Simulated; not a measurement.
# IrF6Ba, PBE with spin-orbit coupling: a self-consistent calculation at fixed positions

Program: an electronic-structure code (development build), plane waves with its own PAW datasets. The cell is strained, with displaced atoms. It was generated, and needn't be a real material.

## Input

Lengths are in Å, energies in eV and positions fractional. Keys for the starting density, mixing and convergence are left out.

```yaml
crystal:
  lattice:
    - [3.675319, 2.077798, 2.523512]
    - [-3.722807, 2.200239, 2.488163]
    - [0.082293, -4.180373, 2.419943]
  atoms:
    - { symbol: Ir, position: [0.003532, 0.993963, 0.011652], spin: 1, spin_axis: [-0.4287, 0.5103, -0.74553] }
    - { symbol: F, position: [0.234665, 0.323317, 0.917779] }
    - { symbol: F, position: [0.944277, 0.239857, 0.329093] }
    - { symbol: F, position: [0.321385, 0.939696, 0.233398] }
    - { symbol: F, position: [0.754449, 0.677446, 0.064526] }
    - { symbol: F, position: [0.056649, 0.773329, 0.689501] }
    - { symbol: F, position: [0.670001, 0.070641, 0.750272] }
    - { symbol: Ba, position: [0.501086, 0.497597, 0.505] }
kpoints:
  mp_grid: { grid: [4, 4, 4], shift: [0.5, 0.0, 0.0] }
magnetization:
  noncollinear: true
  spin_orbit: true
scf:
  occupations: { method: fermi_dirac, width: 0.0224 }
hamiltonian:
  pseudopotentials: { kind: paw_fr }
  xc: pbe
basis:
  ecutwfc: 420
```

## Result

- Free energy: -22774.5736 eV per cell, -2846.8217 eV per atom (its zero depends on the PAW datasets)
- Energy extrapolated to zero smearing: -22774.5736 eV per cell
- Valence electrons: 69
- k-points at the start of the run: 64
- Spin: spinor wavefunctions
- Total spin moment of the cell: about (0.0, 0.1, 0.0) μB

Electrons near each atom are the smooth valence density's integral over a sphere (radii in Å: Ir 1.40, F 0.96, Ba 1.40). The spheres may overlap, only waves up to 11 Å⁻¹ are summed, and the values aren't ionic charges. The spin moments are the program's own, under a smooth weight round each atom that overlaps its neighbours', so an atom can show some of a neighbour's spin and they needn't add up to the total.

| Atom | Electrons | Spin moment (x, y, z), μB |
|---|---|---|
| Ir 1 | 16.66 | -0.02, 0.04, -0.01 |
| F 2 | 6.70 | 0.00, 0.03, 0.02 |
| F 3 | 6.76 | 0.02, -0.01, -0.01 |
| F 4 | 6.75 | -0.03, -0.01, -0.03 |
| F 5 | 6.72 | 0.00, 0.04, 0.02 |
| F 6 | 6.79 | 0.01, -0.01, -0.01 |
| F 7 | 6.68 | -0.02, -0.01, -0.01 |
| Ba 8 | 7.30 | 0.00, 0.00, 0.00 |

Long-wave Fourier components of the smooth valence density, as its integral over the cell times exp(-iG·r), in electrons:

| h k l | d, Å | Re | Im |
|---|---|---|---|
| 0 1 0 | 4.894 | 14.5 | -0.07 |
| 1 0 0 | 4.854 | 14.0 | -0.39 |
| 0 0 1 | 4.749 | 13.7 | 0.27 |
| 0 1 -1 | 3.712 | 12.6 | 2.53 |
| 1 -1 0 | 3.697 | 14.3 | -1.03 |
| 1 0 -1 | 3.607 | 13.0 | 0.09 |
| 1 1 0 | 3.240 | 8.07 | -0.34 |
| 1 0 1 | 3.215 | 8.50 | -1.40 |
| 0 1 1 | 3.168 | 8.47 | 0.76 |
| 1 -1 1 | 2.963 | 15.5 | -1.60 |
| 1 1 -1 | 2.935 | 16.5 | 0.40 |
| 1 -1 -1 | 2.874 | 14.8 | -0.84 |
| 1 1 1 | 2.476 | -23.3 | -0.71 |
| 0 2 0 | 2.447 | 1.28 | 1.05 |

This state isn't known to be the ground state.
